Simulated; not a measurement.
# SCu, PBE +U: a self-consistent calculation at fixed positions

Program: an electronic-structure code (development build), plane waves with its own PAW datasets. The cell is a crystal's, with a point defect. It was generated, and needn't be a real material.

## Input

Lengths are in Å, energies in eV and positions fractional. Keys for the starting density, mixing and convergence are left out.

```yaml
crystal:
  lattice:
    - [-0.00803, 2.459955, 2.446041]
    - [2.439507, -0.001615, 2.439626]
    - [2.445998, 2.460031, -0.008106]
  atoms:
    - { symbol: S, position: [0.470139, 0.511463, 0.50025] }
    - { symbol: Cu, position: [0.014507, 0.998525, 0.998954] }
kpoints:
  mp_grid: { grid: [6, 6, 6], shift: [0.0, 0.0, 0.0] }
magnetization:
  spin_polarized: true
scf:
  occupations: { method: fermi_dirac }
hamiltonian:
  pseudopotentials: { kind: paw }
  xc: pbe
  hubbard:
    projectors: all-electron-ortho-atomic
    sites:
      - { species: Cu, l: d, u_eff: 2.81 }
      - { species: S, l: p, u_eff: 0.0 }
    v: [{ species: [Cu, S], l: [d, p], v: 1.56, r_cut: 2.828 }]
basis:
  ecutwfc: 420
```

## Result

- Free energy: -7527.0379 eV per cell, -3763.5190 eV per atom (its zero depends on the PAW datasets)
- Energy extrapolated to zero smearing: -7527.0105 eV per cell
- Valence electrons: 25
- k-points at the start of the run: 112
- Spin: collinear, with every site's spin moment under 0.01 μB

Electrons near each atom are the smooth valence density's integral over a sphere (radii in Å: S 1.32, Cu 1.40). The spheres may overlap, only waves up to 11 Å⁻¹ are summed, and the values aren't ionic charges.

| Atom | Electrons |
|---|---|
| S 1 | 5.40 |
| Cu 2 | 18.56 |

Long-wave Fourier components of the smooth valence density, as the integral over the cell of the density times exp(-iG·r), in electrons:

| h k l | d, Å | Re | Im |
|---|---|---|---|
| 0 0 1 | 2.836 | 11.8 | 0.10 |
| 1 0 0 | 2.836 | 11.8 | -1.74 |
| 0 1 0 | 2.826 | 11.8 | 0.30 |
| 1 1 1 | 2.824 | 11.8 | -1.34 |
| 1 0 1 | 2.461 | 14.7 | -0.82 |
| 1 1 0 | 2.447 | 14.7 | -0.89 |
| 0 1 1 | 2.447 | 14.7 | 0.09 |
| 0 1 -1 | 1.736 | 10.4 | 0.00 |
| 1 -1 0 | 1.736 | 10.3 | -0.93 |
| 1 0 -1 | 1.735 | 10.3 | -0.93 |
| 1 1 2 | 1.734 | 10.4 | -0.66 |
| 2 1 1 | 1.734 | 10.2 | -1.58 |
| 1 2 1 | 1.725 | 10.3 | -0.65 |
| 1 0 2 | 1.483 | 8.52 | -0.64 |

This state isn't known to be the ground state.
